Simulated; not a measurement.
# Ta2Sc4, LDA +U: a self-consistent calculation at fixed positions

Program: an electronic-structure code (development build), plane waves with its own PAW datasets. The cell is a known structure type with other elements put in, at an estimated volume. It was generated, and needn't be a real material.

## Input

Lengths are in Å, energies in eV and positions fractional. Keys for the starting density, mixing and convergence are left out.

```yaml
crystal:
  lattice:
    - [0.0, 3.879696, 3.879696]
    - [3.879696, 0.0, 3.879696]
    - [3.879696, 3.879696, 0.0]
  atoms:
    - { symbol: Ta, position: [0.0, 0.0, 0.0] }
    - { symbol: Ta, position: [0.25, 0.25, 0.25] }
    - { symbol: Sc, position: [0.625, 0.625, 0.625] }
    - { symbol: Sc, position: [0.125, 0.625, 0.625] }
    - { symbol: Sc, position: [0.625, 0.625, 0.125] }
    - { symbol: Sc, position: [0.625, 0.125, 0.625] }
kpoints:
  mp_grid: { grid: [4, 4, 4], shift: [0.0, 0.0, 0.0] }
magnetization:
  spin_polarized: false
scf:
  occupations: { method: cold, width: 0.0357 }
  lower_state_search: "off"
hamiltonian:
  pseudopotentials: { kind: paw }
  xc: lda
  hubbard:
    projectors: all-electron-ortho-atomic
    sites: [{ species: Ta, l: d, u_eff: 2.84 }]
basis:
  ecutwfc: 420
```

## Result

- Free energy: -27710.7760 eV per cell, -4618.4627 eV per atom (its zero depends on the PAW datasets)
- Energy extrapolated to zero smearing: -27710.7761 eV per cell
- Valence electrons: 70
- k-points at the start of the run: 8
- Spin: not polarised

Electrons near each atom are the smooth valence density's integral over a sphere (radii in Å: Ta 1.40, Sc 1.40). The spheres may overlap, only waves up to 11 Å⁻¹ are summed, and the values aren't ionic charges.

| Atom | Electrons |
|---|---|
| Ta 1 | 10.93 |
| Ta 2 | 10.93 |
| Sc 3 | 9.96 |
| Sc 4 | 9.96 |
| Sc 5 | 9.96 |
| Sc 6 | 9.96 |

Eigenvalues of the Hubbard occupation matrices (for one spin):

- Ta 1 5d: 0.34 0.34 0.43 0.43 0.43
- Ta 2 5d: 0.34 0.34 0.43 0.43 0.43

Long-wave Fourier components of the smooth valence density, as its integral over the cell times exp(-iG·r), in electrons:

| h k l | d, Å | Re | Im |
|---|---|---|---|
| 0 0 1 | 4.480 | -2.46 | 2.46 |
| 0 1 0 | 4.480 | -2.46 | 2.46 |
| 1 0 0 | 4.480 | -2.46 | 2.46 |
| 1 1 1 | 4.480 | -2.46 | -2.46 |
| 1 2 1 | 2.743 | 11.6 | 0.00 |
| 2 1 1 | 2.743 | 11.6 | 0.00 |
| 0 1 -1 | 2.743 | 11.6 | 0.00 |
| 1 0 -1 | 2.743 | 11.6 | 0.00 |
| 1 1 2 | 2.743 | 11.6 | 0.00 |
| 1 -1 0 | 2.743 | 11.6 | 0.00 |
| 0 1 2 | 2.340 | 11.5 | 11.5 |
| 0 2 1 | 2.340 | 11.5 | 11.5 |
| 1 0 2 | 2.340 | 11.5 | 11.5 |
| 1 2 2 | 2.340 | 11.5 | -11.5 |

This state isn't known to be the ground state.
